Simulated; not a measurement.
# Br4Cr2O10, a composed functional: a self-consistent calculation at fixed positions

Program: an electronic-structure code (development build), plane waves with its own PAW datasets. The cell is a known structure type with other elements put in, at an estimated volume. It was generated, and needn't be a real material.

## Input

Lengths are in Å, energies in eV and positions fractional. Keys for the starting density, mixing and convergence are left out.

```yaml
crystal:
  lattice:
    - [0.0, 5.6463281, 0.0]
    - [5.6439138, -2.82316455, 0.0]
    - [2.92164242, 0.0, -7.3754714]
  atoms:
    - { symbol: Br, position: [0.631, 0.2594, 0.7804] }
    - { symbol: Br, position: [0.3716, 0.7406, 0.7196] }
    - { symbol: Br, position: [0.369, 0.7406, 0.2196] }
    - { symbol: Br, position: [0.6284, 0.2594, 0.2804] }
    - { symbol: Cr, position: [0.0, 0.0, 0.0] }
    - { symbol: Cr, position: [0.0, 0.0, 0.5] }
    - { symbol: O, position: [0.029, 0.38, 0.344] }
    - { symbol: O, position: [0.649, 0.62, 0.156] }
    - { symbol: O, position: [0.971, 0.62, 0.656] }
    - { symbol: O, position: [0.351, 0.38, 0.844] }
    - { symbol: O, position: [0.261, 0.836, 0.944] }
    - { symbol: O, position: [0.425, 0.164, 0.556] }
    - { symbol: O, position: [0.739, 0.164, 0.056] }
    - { symbol: O, position: [0.575, 0.836, 0.444] }
    - { symbol: O, position: [0.805, 0.0, 0.75] }
    - { symbol: O, position: [0.195, 0.0, 0.25] }
kpoints:
  mp_grid: { grid: [4, 4, 3], shift: [0.0, 0.0, 0.5] }
magnetization:
  spin_polarized: false
scf:
  occupations: { method: fermi_dirac, width: 0.0299 }
  lower_state_search: "off"
hamiltonian:
  pseudopotentials: { kind: paw }
  xc: { exchange: slater, correlation: lda }
basis:
  ecutwfc: 420
```

## Result

- Free energy: -22940.3585 eV per cell, -1433.7724 eV per atom (its zero depends on the PAW datasets)
- Energy extrapolated to zero smearing: -22940.3201 eV per cell
- Valence electrons: 116
- k-points at the start of the run: 17
- Spin: not polarised

Electrons near each atom are the smooth valence density's integral over a sphere (radii in Å: Br 1.40, Cr 1.40, O 0.95). The spheres may overlap, only waves up to 11 Å⁻¹ are summed, and the values aren't ionic charges.

| Atom | Electrons |
|---|---|
| Br 1 | 5.88 |
| Br 2 | 5.88 |
| Br 3 | 5.88 |
| Br 4 | 5.88 |
| Cr 5 | 12.81 |
| Cr 6 | 12.81 |
| O 7 | 5.40 |
| O 8 | 5.40 |
| O 9 | 5.40 |
| O 10 | 5.40 |
| O 11 | 5.38 |
| O 12 | 5.38 |
| O 13 | 5.38 |
| O 14 | 5.38 |
| O 15 | 5.39 |
| O 16 | 5.39 |

Long-wave Fourier components of the smooth valence density, as its integral over the cell times exp(-iG·r), in electrons:

| h k l | d, Å | Re | Im |
|---|---|---|---|
| 0 1 0 | 5.247 | 28.6 | 0.00 |
| 1 0 0 | 4.972 | 7.75 | 0.00 |
| 1 -1 0 | 4.972 | 7.75 | 0.00 |
| 1 0 1 | 4.503 | -0.43 | 0.00 |
| 1 -1 -1 | 4.503 | 0.43 | 0.00 |
| 1 -1 1 | 3.825 | 1.75 | 0.00 |
| 1 0 -1 | 3.825 | -1.75 | 0.00 |
| 0 1 2 | 3.732 | 31.5 | 0.00 |
| 0 0 2 | 3.688 | 5.24 | 0.00 |
| 1 -1 -2 | 3.245 | 23.9 | 0.00 |
| 1 0 2 | 3.245 | 23.9 | 0.00 |
| 1 1 1 | 3.117 | -2.03 | 0.00 |
| 1 -2 -1 | 3.117 | 2.03 | 0.00 |
| 1 1 0 | 2.974 | 20.4 | 0.00 |

This state isn't known to be the ground state.
